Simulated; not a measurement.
# V2O8MoF, PBE with spin-orbit coupling: a self-consistent calculation at fixed positions

Program: an electronic-structure code (development build), plane waves with its own PAW datasets. The cell is a crystal's, with a point defect. It was generated, and needn't be a real material.

## Input

Lengths are in Å, energies in eV and positions fractional. Keys for the starting density, mixing and convergence are left out.

```yaml
crystal:
  lattice:
    - [-0.021299, 3.756071, 0.037093]
    - [10.028, -1.935108, 0.15217]
    - [-0.072686, -0.042319, -4.156713]
  atoms:
    - { symbol: V, position: [0.166748, 0.370648, 0.031281] }
    - { symbol: V, position: [0.830618, 0.629597, 0.037679] }
    - { symbol: O, position: [0.177354, 0.380092, 0.492061] }
    - { symbol: O, position: [0.82636, 0.624895, 0.497185] }
    - { symbol: O, position: [0.088961, 0.191415, 0.908949] }
    - { symbol: O, position: [0.893543, 0.806088, 0.912798] }
    - { symbol: Mo, position: [0.999195, 0.994561, 0.023667] }
    - { symbol: O, position: [0.702636, 0.399753, 0.916849] }
    - { symbol: O, position: [0.26516, 0.592511, 0.891049] }
    - { symbol: O, position: [0.000398, 0.002031, 0.470506] }
    - { symbol: O, position: [0.501476, 0.996724, 0.064556] }
    - { symbol: F, position: [0.622147, 0.148868, 0.537664] }
kpoints:
  mp_grid: { grid: [5, 2, 4], shift: [0.5, 0.5, 0.5] }
magnetization:
  noncollinear: true
  spin_orbit: true
scf:
  occupations: { method: gaussian, width: 0.0162 }
hamiltonian:
  pseudopotentials: { kind: paw_fr }
  xc: pbe
basis:
  ecutwfc: 420
```

## Result

- Free energy: -16125.0899 eV per cell, -1343.7575 eV per atom (its zero depends on the PAW datasets)
- Energy extrapolated to zero smearing: -16125.0886 eV per cell
- Valence electrons: 95
- k-points at the start of the run: 20
- Spin: spinor wavefunctions, with every site's spin moment under 0.01 μB

Electrons near each atom are the smooth valence density's integral over a sphere (radii in Å: V 1.40, O 0.95, Mo 1.40, F 0.96). The spheres may overlap, only waves up to 11 Å⁻¹ are summed, and the values aren't ionic charges.

| Atom | Electrons |
|---|---|
| V 1 | 12.75 |
| V 2 | 12.70 |
| O 3 | 5.43 |
| O 4 | 5.45 |
| O 5 | 5.55 |
| O 6 | 5.65 |
| Mo 7 | 13.35 |
| O 8 | 5.57 |
| O 9 | 5.57 |
| O 10 | 5.55 |
| O 11 | 5.73 |
| F 12 | 6.47 |

Long-wave Fourier components of the smooth valence density, as its integral over the cell times exp(-iG·r), in electrons:

| h k l | d, Å | Re | Im |
|---|---|---|---|
| 0 1 0 | 10.012 | -2.00 | -5.14 |
| 0 2 0 | 5.006 | 14.3 | -5.31 |
| 0 0 1 | 4.154 | 28.9 | 3.68 |
| 0 1 -1 | 3.885 | -5.03 | 7.93 |
| 0 1 1 | 3.791 | -2.71 | 1.52 |
| 1 -1 0 | 3.699 | 15.4 | -0.99 |
| 1 0 0 | 3.683 | 24.1 | 4.52 |
| 0 3 0 | 3.337 | 25.6 | -1.21 |
| 1 -2 0 | 3.290 | -12.3 | -5.30 |
| 1 1 0 | 3.256 | -12.4 | 6.67 |
| 0 2 -1 | 3.253 | 2.96 | 12.7 |
| 0 2 1 | 3.144 | 6.39 | 0.73 |
| 1 0 -1 | 2.793 | 10.8 | -2.64 |
| 1 -1 -1 | 2.781 | 9.35 | 1.27 |

A later search on this cell and these settings reached a state 13 meV per atom lower, so the state above isn't the ground state.
